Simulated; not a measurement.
# Y2Sb2Ni2, a composed functional: a self-consistent calculation at fixed positions

Program: an electronic-structure code (development build), plane waves with its own PAW datasets. The cell is a slab in vacuum. It was generated, and needn't be a real material.

## Input

Lengths are in Å, energies in eV and positions fractional. Keys for the starting density, mixing and convergence are left out.

```yaml
crystal:
  lattice:
    - [6.438802, 0.0, 0.0]
    - [0.125554, 4.557663, 0.0]
    - [0.0, 0.0, 12.47303]
  atoms:
    - { symbol: "Y", position: [0.773621, 0.748166, 0.077349] }
    - { symbol: "Y", position: [0.240233, 0.272018, 0.275166] }
    - { symbol: Sb, position: [0.269745, 0.756285, 0.092176] }
    - { symbol: Sb, position: [0.745621, 0.263931, 0.256459] }
    - { symbol: Ni, position: [0.499165, 0.260515, 0.095528] }
    - { symbol: Ni, position: [0.979294, 0.777587, 0.278992] }
kpoints:
  mp_grid: { grid: [3, 4, 1], shift: [0.5, 0.5, 0.0] }
magnetization:
  spin_polarized: false
scf:
  occupations: { method: fermi_dirac }
  lower_state_search: "off"
hamiltonian:
  pseudopotentials: { kind: paw }
  xc: { exchange: rpbe, correlation: pbe }
basis:
  ecutwfc: 420
```

## Result

- Free energy: -32388.0079 eV per cell, -5398.0013 eV per atom (its zero depends on the PAW datasets)
- Energy extrapolated to zero smearing: -32387.9538 eV per cell
- Valence electrons: 88
- k-points at the start of the run: 6
- Spin: not polarised

Electrons near each atom are the smooth valence density's integral over a sphere (radii in Å: Y 1.40, Sb 1.40, Ni 1.38). The spheres may overlap, only waves up to 11 Å⁻¹ are summed, and the values aren't ionic charges.

| Atom | Electrons |
|---|---|
| Y 1 | 8.79 |
| Y 2 | 8.82 |
| Sb 3 | 13.13 |
| Sb 4 | 13.19 |
| Ni 5 | 17.55 |
| Ni 6 | 17.43 |

Long-wave Fourier components of the smooth valence density, as its integral over the cell times exp(-iG·r), in electrons:

| h k l | d, Å | Re | Im |
|---|---|---|---|
| 0 0 1 | 12.473 | 30.5 | -64.9 |
| 1 0 0 | 6.436 | -0.28 | 2.09 |
| 0 0 2 | 6.237 | -21.0 | -25.4 |
| 1 0 1 | 5.720 | -13.4 | -9.83 |
| 1 0 -1 | 5.720 | -20.5 | 3.66 |
| 0 1 0 | 4.558 | 0.02 | -0.09 |
| 1 0 2 | 4.479 | -24.3 | 13.9 |
| 1 0 -2 | 4.479 | -16.6 | -27.6 |
| 0 1 1 | 4.281 | -3.19 | 1.36 |
| 0 1 -1 | 4.281 | 1.51 | 1.95 |
| 0 0 3 | 4.158 | 7.80 | -2.44 |
| 1 1 0 | 3.769 | 9.68 | 28.9 |
| 0 1 2 | 3.680 | -2.31 | 6.18 |
| 0 1 -2 | 3.680 | 0.58 | 3.81 |

This state isn't known to be the ground state.
